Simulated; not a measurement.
# Br6Cl11, a composed functional: a self-consistent calculation at fixed positions

Program: an electronic-structure code (development build), plane waves with its own PAW datasets. The cell is a crystal's, with a point defect. It was generated, and needn't be a real material.

## Input

Lengths are in Å, energies in eV and positions fractional. Keys for the starting density, mixing and convergence are left out.

```yaml
crystal:
  lattice:
    - [0.00337, 8.863407, -0.044643]
    - [8.900386, 0.00337, -0.020068]
    - [4.466768, 4.466513, -6.608932]
  atoms:
    - { symbol: Br, position: [0.84002, 0.345195, 0.005933] }
    - { symbol: Br, position: [0.337925, 0.151231, 0.000714] }
    - { symbol: Br, position: [0.149838, 0.642588, 0.005172] }
    - { symbol: Br, position: [0.662409, 0.851195, 0.992513] }
    - { symbol: Cl, position: [0.802543, 0.306871, 0.676982] }
    - { symbol: Cl, position: [0.295682, 0.51599, 0.668128] }
    - { symbol: Cl, position: [0.522842, 0.013899, 0.67541] }
    - { symbol: Cl, position: [0.028422, 0.808109, 0.660614] }
    - { symbol: Cl, position: [0.692845, 0.485423, 0.330639] }
    - { symbol: Cl, position: [0.205276, 0.695297, 0.318117] }
    - { symbol: Cl, position: [0.972007, 0.1959, 0.340075] }
    - { symbol: Cl, position: [0.47751, 0.975804, 0.341096] }
    - { symbol: Cl, position: [0.993735, 0.997967, 0.007683] }
    - { symbol: Cl, position: [0.489435, 0.498805, 0.990387] }
    - { symbol: Br, position: [0.242102, 0.247177, 0.511198] }
    - { symbol: Br, position: [0.7631, 0.743858, 0.502741] }
    - { symbol: Cl, position: [0.08692, 0.396971, 0.351862] }
kpoints:
  mp_grid: { grid: [3, 3, 3], shift: [0.0, 0.5, 0.5] }
magnetization:
  spin_polarized: false
scf:
  occupations: { method: cold, width: 0.0201 }
  lower_state_search: "off"
hamiltonian:
  pseudopotentials: { kind: paw }
  xc: { exchange: b88, correlation: lda }
basis:
  ecutwfc: 420
```

## Result

- Free energy: -29111.6531 eV per cell, -1712.4502 eV per atom (its zero depends on the PAW datasets)
- Energy extrapolated to zero smearing: -29111.6526 eV per cell
- Valence electrons: 119
- k-points at the start of the run: 14
- Spin: not polarised

Electrons near each atom are the smooth valence density's integral over a sphere (radii in Å: Br 1.40, Cl 1.28). The spheres may overlap, only waves up to 11 Å⁻¹ are summed, and the values aren't ionic charges.

| Atom | Electrons |
|---|---|
| Br 1 | 5.67 |
| Br 2 | 5.68 |
| Br 3 | 5.75 |
| Br 4 | 5.65 |
| Cl 5 | 5.98 |
| Cl 6 | 5.90 |
| Cl 7 | 5.92 |
| Cl 8 | 5.91 |
| Cl 9 | 5.92 |
| Cl 10 | 5.96 |
| Cl 11 | 6.10 |
| Cl 12 | 5.89 |
| Cl 13 | 5.91 |
| Cl 14 | 5.94 |
| Br 15 | 5.81 |
| Br 16 | 5.68 |
| Cl 17 | 6.09 |

Long-wave Fourier components of the smooth valence density, as its integral over the cell times exp(-iG·r), in electrons:

| h k l | d, Å | Re | Im |
|---|---|---|---|
| 0 1 1 | 7.387 | 0.48 | 5.77 |
| 1 0 1 | 7.385 | -5.94 | -2.80 |
| 0 1 0 | 7.356 | -5.05 | -3.39 |
| 1 0 0 | 7.316 | 5.99 | -3.30 |
| 0 0 1 | 6.576 | -3.53 | -3.94 |
| 1 1 1 | 6.282 | 0.29 | 4.98 |
| 1 -1 0 | 6.278 | -5.01 | 6.06 |
| 1 1 2 | 4.566 | 5.50 | -3.83 |
| 1 -1 1 | 4.550 | 7.12 | -0.21 |
| 1 -1 -1 | 4.532 | 0.49 | -3.90 |
| 1 1 0 | 4.519 | -2.44 | -0.12 |
| 0 2 1 | 4.450 | 6.39 | -3.53 |
| 2 0 1 | 4.431 | -0.46 | 1.32 |
| 1 0 2 | 3.946 | 0.88 | 1.84 |

This state isn't known to be the ground state.
